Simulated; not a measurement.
# Li6Hg2, PBE: a self-consistent calculation at fixed positions

Program: an electronic-structure code (development build), plane waves with its own PAW datasets. The cell is a slab in vacuum. It was generated, and needn't be a real material.

## Input

Lengths are in Å, energies in eV and positions fractional. Keys for the starting density, mixing and convergence are left out.

```yaml
crystal:
  lattice:
    - [4.545101, 0.0, 0.0]
    - [0.264337, -4.838001, 0.0]
    - [0.0, 0.0, 22.03109532]
  atoms:
    - { symbol: Li, position: [0.885506, 0.610823, 0.4727887] }
    - { symbol: Li, position: [0.348664, 0.099628, 0.61418169] }
    - { symbol: Li, position: [0.360244, 0.096805, 0.46146871] }
    - { symbol: Li, position: [0.82872, 0.58659, 0.60877857] }
    - { symbol: Hg, position: [0.88422, 0.129531, 0.38581831] }
    - { symbol: Hg, position: [0.395324, 0.61138, 0.53717527] }
    - { symbol: Li, position: [0.384816, 0.626914, 0.38854208] }
    - { symbol: Li, position: [0.837485, 0.088635, 0.52327566] }
kpoints:
  mp_grid: { grid: [4, 4, 1], shift: [0.0, 0.5, 0.0] }
magnetization:
  spin_polarized: false
scf:
  occupations: { method: fermi_dirac }
  lower_state_search: "off"
hamiltonian:
  pseudopotentials: { kind: paw }
  xc: pbe
efield:
  axis: 3
  dipole_correction: true
basis:
  ecutwfc: 420
```

## Result

- Free energy: -28855.4435 eV per cell, -3606.9304 eV per atom (its zero depends on the PAW datasets)
- Energy extrapolated to zero smearing: -28855.3789 eV per cell
- Valence electrons: 58
- k-points at the start of the run: 8
- Spin: not polarised

Electrons near each atom are the smooth valence density's integral over a sphere (radii in Å: Li 1.40, Hg 1.40). The spheres may overlap, only waves up to 11 Å⁻¹ are summed, and the values aren't ionic charges.

| Atom | Electrons |
|---|---|
| Li 1 | 2.73 |
| Li 2 | 2.41 |
| Li 3 | 2.67 |
| Li 4 | 2.56 |
| Hg 5 | 18.51 |
| Hg 6 | 18.61 |
| Li 7 | 2.38 |
| Li 8 | 2.58 |

Long-wave Fourier components of the smooth valence density, as its integral over the cell times exp(-iG·r), in electrons:

| h k l | d, Å | Re | Im |
|---|---|---|---|
| 0 0 1 | 22.031 | -49.7 | -7.32 |
| 0 0 2 | 11.015 | 29.2 | 9.05 |
| 0 0 3 | 7.344 | -6.85 | -3.08 |
| 0 0 4 | 5.508 | -7.76 | -7.93 |
| 0 1 0 | 4.838 | -0.97 | -0.88 |
| 0 1 1 | 4.725 | -5.92 | -10.6 |
| 0 1 -1 | 4.725 | 12.1 | 7.69 |
| 1 0 0 | 4.538 | -1.19 | 1.23 |
| 1 0 1 | 4.445 | 11.1 | -8.92 |
| 1 0 -1 | 4.445 | -4.51 | 10.5 |
| 0 1 2 | 4.430 | 6.16 | 21.7 |
| 0 1 -2 | 4.430 | -22.2 | -7.58 |
| 0 0 5 | 4.406 | 10.5 | 18.5 |
| 1 0 2 | 4.196 | -20.4 | 9.79 |

This state isn't known to be the ground state.
